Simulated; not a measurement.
# H4Cr2, r2SCAN: a self-consistent calculation at fixed positions

Program: an electronic-structure code (development build), plane waves with its own PAW datasets. The cell is strained, with displaced atoms. It was generated, and needn't be a real material.

## Input

Lengths are in Å, energies in eV and positions fractional. Keys for the starting density, mixing and convergence are left out.

```yaml
crystal:
  lattice:
    - [-1.941915, 0.036336, 1.971511]
    - [1.924851, -0.083909, 1.954447]
    - [-0.120245, 3.74582, -0.047573]
  atoms:
    - { symbol: H, position: [0.016574, 0.496961, 0.237643], spin: 0.0 }
    - { symbol: H, position: [0.48499, 0.973365, 0.745115], spin: 0.0 }
    - { symbol: H, position: [0.946365, 0.499344, 0.716924], spin: 0.0 }
    - { symbol: H, position: [0.512834, 0.992487, 0.274478], spin: 0.0 }
    - { symbol: Cr, position: [0.967185, 0.984834, 0.983134], spin: 3.0 }
    - { symbol: Cr, position: [0.502506, 0.536565, 0.446209], spin: -3.0 }
kpoints:
  mp_grid: { grid: [6, 7, 5], shift: [0.0, 0.0, 0.0] }
magnetization:
  spin_polarized: true
  magnetic_field: 3.33
scf:
  occupations: { method: tetrahedron }
hamiltonian:
  pseudopotentials: { kind: paw }
  xc: r2scan
basis:
  ecutwfc: 500
```

## Result

- Free energy: -6826.9690 eV per cell, -1137.8282 eV per atom (its zero depends on the PAW datasets)
- Valence electrons: 32
- k-points at the start of the run: 106
- Spin: collinear
- Total spin moment of the cell: about 0.3 μB

Electrons near each atom are the smooth valence density's integral over a sphere (radii in Å: H 0.66, Cr 1.40). The spheres may overlap, only waves up to 11 Å⁻¹ are summed, and the values aren't ionic charges. The spin moments are the program's own, from other spheres that don't overlap.

| Atom | Electrons | Spin moment, μB |
|---|---|---|
| H 1 | 0.93 | 0.00 |
| H 2 | 0.88 | 0.00 |
| H 3 | 0.86 | 0.00 |
| H 4 | 0.97 | -0.01 |
| Cr 5 | 14.68 | 1.03 |
| Cr 6 | 15.05 | -0.68 |

Long-wave Fourier components of the smooth valence density, as the integral over the cell of the density times exp(-iG·r), in electrons:

| h k l | d, Å | Re | Im |
|---|---|---|---|
| 0 0 1 | 3.739 | 0.30 | -2.47 |
| 1 0 0 | 2.766 | -0.27 | 2.14 |
| 0 1 0 | 2.739 | 0.16 | 3.04 |
| 0 1 -1 | 2.279 | 14.0 | -4.19 |
| 1 0 1 | 2.254 | 14.1 | 4.61 |
| 1 0 -1 | 2.195 | 14.2 | -1.81 |
| 0 1 1 | 2.147 | 13.9 | 2.19 |
| 1 1 0 | 1.962 | 10.7 | 0.12 |
| 1 -1 0 | 1.930 | 10.8 | 2.06 |
| 0 0 2 | 1.870 | 9.09 | 5.00 |
| 1 -1 1 | 1.761 | 1.03 | -1.70 |
| 1 1 -1 | 1.756 | 0.66 | 4.20 |
| 1 1 1 | 1.720 | -0.04 | 1.76 |
| 1 -1 -1 | 1.673 | -0.04 | 0.66 |

This state isn't known to be the ground state.
